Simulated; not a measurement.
# Y4Se12Ag4Ba4, a composed functional: a self-consistent calculation at fixed positions

Program: an electronic-structure code (development build), plane waves with its own PAW datasets. The cell is disordered. It was generated, and needn't be a real material.

## Input

Lengths are in Å, energies in eV and positions fractional. Keys for the starting density, mixing and convergence are left out.

```yaml
crystal:
  lattice:
    - [8.334792, 2.36848, 0.59977]
    - [-0.359456, 8.880454, -0.788585]
    - [-0.656288, 0.54503, 9.341091]
  atoms:
    - { symbol: "Y", position: [0.413071, 0.890265, 0.185263] }
    - { symbol: "Y", position: [0.053853, 0.931043, 0.503436] }
    - { symbol: "Y", position: [0.348862, 0.453325, 0.803181] }
    - { symbol: "Y", position: [0.39215, 0.285251, 0.226062] }
    - { symbol: Se, position: [0.610074, 0.859011, 0.457648] }
    - { symbol: Se, position: [0.075276, 0.1789, 0.287692] }
    - { symbol: Se, position: [0.8655, 0.658461, 0.764832] }
    - { symbol: Se, position: [0.06577, 0.260174, 0.652886] }
    - { symbol: Se, position: [0.760936, 0.036287, 0.318121] }
    - { symbol: Se, position: [0.627781, 0.479251, 0.993918] }
    - { symbol: Se, position: [0.262959, 0.61521, 0.12987] }
    - { symbol: Se, position: [0.652612, 0.095887, 0.615543] }
    - { symbol: Ag, position: [0.803103, 0.296025, 0.474056] }
    - { symbol: Ag, position: [0.393463, 0.731109, 0.605004] }
    - { symbol: Ag, position: [0.58144, 0.566342, 0.356814] }
    - { symbol: Ag, position: [0.771366, 0.695882, 0.127278] }
    - { symbol: Se, position: [0.411204, 0.09792, 0.791228] }
    - { symbol: Se, position: [0.322308, 0.108757, 0.500071] }
    - { symbol: Se, position: [0.009494, 0.85052, 0.188337] }
    - { symbol: Se, position: [0.574695, 0.766352, 0.872669] }
    - { symbol: Ba, position: [0.719868, 0.0957, 0.980304] }
    - { symbol: Ba, position: [0.01069, 0.363351, 0.994346] }
    - { symbol: Ba, position: [0.151849, 0.905737, 0.879769] }
    - { symbol: Ba, position: [0.031193, 0.541161, 0.382027] }
kpoints:
  mp_grid: { grid: [2, 2, 2], shift: [0.5, 0.5, 0.0] }
magnetization:
  spin_polarized: false
scf:
  occupations: { method: fermi_dirac }
  lower_state_search: "off"
hamiltonian:
  pseudopotentials: { kind: paw }
  xc: { exchange: r2scan, correlation: pbe }
basis:
  ecutwfc: 500
```

## Result

- Free energy: -135449.5721 eV per cell, -5643.7322 eV per atom (its zero depends on the PAW datasets)
- Energy extrapolated to zero smearing: -135449.3272 eV per cell
- Valence electrons: 352
- k-points at the start of the run: 4
- Spin: not polarised

Electrons near each atom are the smooth valence density's integral over a sphere (radii in Å: Y 1.40, Se 1.40, Ag 1.40, Ba 1.40). The spheres may overlap, only waves up to 11 Å⁻¹ are summed, and the values aren't ionic charges.

| Atom | Electrons |
|---|---|
| Y 1 | 8.67 |
| Y 2 | 8.66 |
| Y 3 | 8.60 |
| Y 4 | 8.70 |
| Se 5 | 14.95 |
| Se 6 | 15.06 |
| Se 7 | 14.85 |
| Se 8 | 14.96 |
| Se 9 | 15.02 |
| Se 10 | 15.00 |
| Se 11 | 15.04 |
| Se 12 | 14.98 |
| Ag 13 | 17.94 |
| Ag 14 | 17.96 |
| Ag 15 | 17.92 |
| Ag 16 | 17.95 |
| Se 17 | 14.97 |
| Se 18 | 14.92 |
| Se 19 | 15.06 |
| Se 20 | 14.91 |
| Ba 21 | 7.38 |
| Ba 22 | 7.38 |
| Ba 23 | 7.38 |
| Ba 24 | 7.36 |

Long-wave Fourier components of the smooth valence density, as its integral over the cell times exp(-iG·r), in electrons:

| h k l | d, Å | Re | Im |
|---|---|---|---|
| 0 0 1 | 9.374 | -27.6 | -20.6 |
| 0 1 0 | 8.686 | 17.9 | 19.2 |
| 1 0 0 | 8.457 | -25.5 | 25.2 |
| 1 1 0 | 6.893 | -13.9 | -33.9 |
| 0 1 -1 | 6.476 | -46.3 | 30.0 |
| 1 0 1 | 6.356 | 14.8 | -23.3 |
| 0 1 1 | 6.271 | -26.2 | 36.6 |
| 1 0 -1 | 6.205 | -12.2 | 19.7 |
| 1 1 -1 | 5.568 | -13.2 | 46.5 |
| 1 1 1 | 5.538 | 7.57 | -7.93 |
| 1 -1 0 | 5.470 | 15.8 | 19.5 |
| 1 -1 1 | 4.800 | 27.7 | -52.6 |
| 0 0 2 | 4.687 | -4.61 | -2.43 |
| 1 -1 -1 | 4.652 | 18.2 | 0.95 |

This state isn't known to be the ground state.
